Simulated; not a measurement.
# F12Cu2Sn2, PBE +U: a self-consistent calculation at fixed positions

Program: an electronic-structure code (development build), plane waves with its own PAW datasets. The cell matches entry 1537437 of the Crystallography Open Database, at 1.049 times its volume per atom.

## Input

Lengths are in Å, energies in eV and positions fractional. Keys for the starting density, mixing and convergence are left out.

```yaml
crystal:
  lattice:
    - [0.0, 3.00975064, 9.36250117]
    - [-2.60652657, -1.50488548, 9.36250117]
    - [2.60652657, -1.50488548, 9.36250117]
  atoms:
    - { symbol: F, position: [0.1055, 0.7035, 0.3155] }
    - { symbol: F, position: [0.6055, 0.2035, 0.8155] }
    - { symbol: F, position: [0.3155, 0.1055, 0.7035] }
    - { symbol: F, position: [0.8155, 0.6055, 0.2035] }
    - { symbol: F, position: [0.2035, 0.8155, 0.6055] }
    - { symbol: F, position: [0.7035, 0.3155, 0.1055] }
    - { symbol: F, position: [0.3945, 0.7965, 0.1845] }
    - { symbol: F, position: [0.8945, 0.2965, 0.6845] }
    - { symbol: F, position: [0.1845, 0.3945, 0.7965] }
    - { symbol: F, position: [0.6845, 0.8945, 0.2965] }
    - { symbol: F, position: [0.2965, 0.6845, 0.8945] }
    - { symbol: F, position: [0.7965, 0.1845, 0.3945] }
    - { symbol: Cu, position: [0.25, 0.25, 0.25], spin: 0.7 }
    - { symbol: Cu, position: [0.75, 0.75, 0.75], spin: 0.7 }
    - { symbol: Sn, position: [0.0, 0.0, 0.0] }
    - { symbol: Sn, position: [0.5, 0.5, 0.5] }
  symmetry: { detect: false, time_reversal: true }
kpoints:
  mp_grid: { grid: [4, 4, 4], shift: [0.0, 0.0, 0.0] }
magnetization:
  spin_polarized: true
scf:
  occupations: { method: tetrahedron }
hamiltonian:
  pseudopotentials: { kind: paw }
  xc: pbe
  hubbard:
    projectors: all-electron-ortho-atomic
    sites: [{ species: Cu, l: d, u_eff: 2.71 }]
basis:
  ecutwfc: 420
```

## Result

- Free energy: -34994.2924 eV per cell, -2187.1433 eV per atom (its zero depends on the PAW datasets)
- Valence electrons: 150
- k-points at the start of the run: 36
- Spin: collinear
- Total spin moment of the cell: about 2.0 μB

Electrons near each atom are the smooth valence density's integral over a sphere (radii in Å: F 0.96, Cu 1.40, Sn 1.40). The spheres may overlap, only waves up to 11 Å⁻¹ are summed, and the values aren't ionic charges. The spin moments are the program's own, from other spheres that don't overlap.

| Atom | Electrons | Spin moment, μB |
|---|---|---|
| F 1 | 6.68 | 0.03 |
| F 2 | 6.68 | 0.03 |
| F 3 | 6.67 | 0.08 |
| F 4 | 6.67 | 0.08 |
| F 5 | 6.68 | 0.03 |
| F 6 | 6.68 | 0.03 |
| F 7 | 6.68 | 0.03 |
| F 8 | 6.68 | 0.03 |
| F 9 | 6.67 | 0.08 |
| F 10 | 6.67 | 0.08 |
| F 11 | 6.68 | 0.03 |
| F 12 | 6.68 | 0.03 |
| Cu 13 | 17.53 | 0.71 |
| Cu 14 | 17.53 | 0.71 |
| Sn 15 | 12.77 | 0.00 |
| Sn 16 | 12.77 | 0.00 |

Long-wave Fourier components of the smooth valence density, as its integral over the cell times exp(-iG·r), in electrons:

| h k l | d, Å | Re | Im |
|---|---|---|---|
| 2 2 2 | 4.681 | -11.4 | 0.00 |
| 0 1 1 | 4.298 | -0.17 | 0.00 |
| 1 1 0 | 4.298 | -0.04 | 0.00 |
| 1 0 1 | 4.298 | -0.22 | 0.00 |
| 1 2 1 | 3.797 | 41.6 | 0.00 |
| 1 1 2 | 3.797 | 41.6 | 0.00 |
| 2 1 1 | 3.797 | 41.8 | 0.00 |
| 2 3 3 | 2.772 | 49.6 | 0.00 |
| 3 2 3 | 2.772 | 49.8 | 0.00 |
| 3 3 2 | 2.772 | 49.8 | 0.00 |
| 0 1 -1 | 2.607 | 14.5 | 0.00 |
| 1 -1 0 | 2.607 | 14.5 | 0.00 |
| 1 0 -1 | 2.607 | 14.5 | 0.00 |
| 3 4 3 | 2.385 | -21.5 | 0.00 |

This state isn't known to be the ground state.
